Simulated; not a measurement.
# B4Er2Co4, a composed functional: a self-consistent calculation at fixed positions

Program: an electronic-structure code (development build), plane waves with its own PAW datasets. The cell is strained, with displaced atoms. It was generated, and needn't be a real material.

## Input

Lengths are in Å, energies in eV and positions fractional. Keys for the starting density, mixing and convergence are left out.

```yaml
crystal:
  lattice:
    - [-1.751504, 1.782645, 4.747306]
    - [3.497559, 0.024983, -0.011777]
    - [0.049967, 7.309626, -0.04995]
  atoms:
    - { symbol: B, position: [0.750071, 0.405757, 0.31366] }
    - { symbol: B, position: [0.80329, 0.34496, 0.825416] }
    - { symbol: B, position: [0.274243, 0.669602, 0.19331] }
    - { symbol: B, position: [0.225142, 0.638803, 0.699084] }
    - { symbol: Er, position: [0.011315, 0.979703, 0.011896] }
    - { symbol: Er, position: [0.015371, 0.962829, 0.491964] }
    - { symbol: Co, position: [0.497222, 0.257507, 0.635487] }
    - { symbol: Co, position: [0.526146, 0.258868, 0.132787] }
    - { symbol: Co, position: [0.540682, 0.796754, 0.833676] }
    - { symbol: Co, position: [0.503417, 0.737003, 0.357912] }
kpoints:
  mp_grid: { grid: [4, 6, 3], shift: [0.5, 0.5, 0.5] }
magnetization:
  spin_polarized: false
scf:
  occupations: { method: fermi_dirac }
  lower_state_search: "off"
hamiltonian:
  pseudopotentials: { kind: paw }
  xc: { exchange: slater, correlation: pbe }
basis:
  ecutwfc: 420
```

## Result

- Free energy: -44287.5646 eV per cell, -4428.7565 eV per atom (its zero depends on the PAW datasets)
- Energy extrapolated to zero smearing: -44286.9487 eV per cell
- Valence electrons: 124
- k-points at the start of the run: 36
- Spin: not polarised

Electrons near each atom are the smooth valence density's integral over a sphere (radii in Å: B 1.15, Er 1.40, Co 1.39). The spheres may overlap, only waves up to 11 Å⁻¹ are summed, and the values aren't ionic charges.

| Atom | Electrons |
|---|---|
| B 1 | 2.80 |
| B 2 | 2.76 |
| B 3 | 2.79 |
| B 4 | 2.70 |
| Er 5 | 20.12 |
| Er 6 | 20.12 |
| Co 7 | 17.02 |
| Co 8 | 17.24 |
| Co 9 | 17.05 |
| Co 10 | 17.30 |

Long-wave Fourier components of the smooth valence density, as its integral over the cell times exp(-iG·r), in electrons:

| h k l | d, Å | Re | Im |
|---|---|---|---|
| 0 0 1 | 6.853 | -1.56 | -1.00 |
| 1 0 1 | 4.756 | 1.20 | 1.85 |
| 1 0 0 | 4.753 | -22.1 | 3.17 |
| 0 0 2 | 3.427 | 14.0 | -2.19 |
| 1 0 2 | 3.396 | 37.3 | -2.28 |
| 1 0 -1 | 3.392 | 2.85 | 5.61 |
| 1 -1 0 | 3.289 | 25.1 | -7.98 |
| 0 1 0 | 3.275 | 27.8 | 5.36 |
| 0 1 1 | 3.123 | 3.16 | -1.25 |
| 1 -1 1 | 3.096 | -4.52 | -1.63 |
| 1 -1 -1 | 2.850 | -0.35 | 2.50 |
| 0 1 -1 | 2.812 | 2.48 | -5.87 |
| 0 1 2 | 2.544 | -15.9 | 1.03 |
| 2 0 1 | 2.535 | -1.15 | -5.16 |

This state isn't known to be the ground state.
